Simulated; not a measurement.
# Be2Ga, a composed functional: a self-consistent calculation at fixed positions

Program: an electronic-structure code (development build), plane waves with its own PAW datasets. The cell is a known structure type with other elements put in, at an estimated volume. It was generated, and needn't be a real material.

## Input

Lengths are in Å, energies in eV and positions fractional. Keys for the starting density, mixing and convergence are left out.

```yaml
crystal:
  lattice:
    - [0.0, 2.719309, 2.719309]
    - [2.719309, 0.0, 2.719309]
    - [2.719309, 2.719309, 0.0]
  atoms:
    - { symbol: Be, position: [0.25, 0.25, 0.25] }
    - { symbol: Be, position: [0.75, 0.75, 0.75] }
    - { symbol: Ga, position: [0.0, 0.0, 0.0] }
kpoints:
  mp_grid: { grid: [6, 6, 6], shift: [0.0, 0.0, 0.0] }
magnetization:
  spin_polarized: false
scf:
  occupations: { method: methfessel_paxton, width: 0.0128 }
  lower_state_search: "off"
hamiltonian:
  pseudopotentials: { kind: paw }
  xc: { exchange: r2scan, correlation: pbe }
basis:
  ecutwfc: 500
```

## Result

- Free energy: -3975.3471 eV per cell, -1325.1157 eV per atom (its zero depends on the PAW datasets)
- Energy extrapolated to zero smearing: -3975.3470 eV per cell
- Valence electrons: 17
- k-points at the start of the run: 16
- Spin: not polarised

Electrons near each atom are the smooth valence density's integral over a sphere (radii in Å: Be 1.31, Ga 1.40). The spheres may overlap, only waves up to 11 Å⁻¹ are summed, and the values aren't ionic charges.

| Atom | Electrons |
|---|---|
| Be 1 | 1.80 |
| Be 2 | 1.80 |
| Ga 3 | 12.43 |

Long-wave Fourier components of the smooth valence density, as its integral over the cell times exp(-iG·r), in electrons:

| h k l | d, Å | Re | Im |
|---|---|---|---|
| 0 0 1 | 3.140 | 9.32 | 0.00 |
| 0 1 0 | 3.140 | 9.32 | 0.00 |
| 1 0 0 | 3.140 | 9.32 | 0.00 |
| 1 1 1 | 3.140 | 9.32 | 0.00 |
| 0 1 1 | 2.719 | 7.87 | 0.00 |
| 1 0 1 | 2.719 | 7.87 | 0.00 |
| 1 1 0 | 2.719 | 7.87 | 0.00 |
| 0 1 -1 | 1.923 | 6.62 | 0.00 |
| 1 0 -1 | 1.923 | 6.62 | 0.00 |
| 1 1 2 | 1.923 | 6.62 | 0.00 |
| 1 2 1 | 1.923 | 6.62 | 0.00 |
| 1 -1 0 | 1.923 | 6.62 | 0.00 |
| 2 1 1 | 1.923 | 6.62 | 0.00 |
| 0 1 2 | 1.640 | 5.77 | 0.00 |

This state isn't known to be the ground state.
